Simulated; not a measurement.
# AsY, a composed functional: a self-consistent calculation at fixed positions

Program: an electronic-structure code (development build), plane waves with its own PAW datasets. The cell is a known structure type with other elements put in, at an estimated volume. It was generated, and needn't be a real material.

## Input

Lengths are in Å, energies in eV and positions fractional. Keys for the starting density, mixing and convergence are left out.

```yaml
crystal:
  lattice:
    - [0.0, 2.946792, 2.946792]
    - [2.946792, 0.0, 2.946792]
    - [2.946792, 2.946792, 0.0]
  atoms:
    - { symbol: As, position: [0.0, 0.0, 0.0] }
    - { symbol: "Y", position: [0.5, 0.5, 0.5] }
kpoints:
  mp_grid: { grid: [5, 5, 5], shift: [0.0, 0.0, 0.0] }
magnetization:
  spin_polarized: false
scf:
  occupations: { method: cold, width: 0.1321 }
  lower_state_search: "off"
hamiltonian:
  pseudopotentials: { kind: paw }
  xc: { exchange: r2scan, correlation: pbe }
basis:
  ecutwfc: 500
```

## Result

- Free energy: -8727.1246 eV per cell, -4363.5623 eV per atom (its zero depends on the PAW datasets)
- Energy extrapolated to zero smearing: -8727.1236 eV per cell
- Valence electrons: 26
- k-points at the start of the run: 10
- Spin: not polarised

Electrons near each atom are the smooth valence density's integral over a sphere (radii in Å: As 1.40, Y 1.40). The spheres may overlap, only waves up to 11 Å⁻¹ are summed, and the values aren't ionic charges.

| Atom | Electrons |
|---|---|
| As 1 | 14.28 |
| Y 2 | 8.75 |

Long-wave Fourier components of the smooth valence density, as its integral over the cell times exp(-iG·r), in electrons:

| h k l | d, Å | Re | Im |
|---|---|---|---|
| 0 1 0 | 3.403 | 5.07 | 0.00 |
| 1 0 0 | 3.403 | 5.07 | 0.00 |
| 0 0 1 | 3.403 | 5.07 | 0.00 |
| 1 1 1 | 3.403 | 5.07 | 0.00 |
| 0 1 1 | 2.947 | 15.1 | 0.00 |
| 1 0 1 | 2.947 | 15.1 | 0.00 |
| 1 1 0 | 2.947 | 15.1 | 0.00 |
| 1 -1 0 | 2.084 | 10.5 | 0.00 |
| 0 1 -1 | 2.084 | 10.5 | 0.00 |
| 1 0 -1 | 2.084 | 10.5 | 0.00 |
| 1 1 2 | 2.084 | 10.5 | 0.00 |
| 1 2 1 | 2.084 | 10.5 | 0.00 |
| 2 1 1 | 2.084 | 10.5 | 0.00 |
| 1 -1 1 | 1.777 | 3.99 | 0.00 |

This state isn't known to be the ground state.
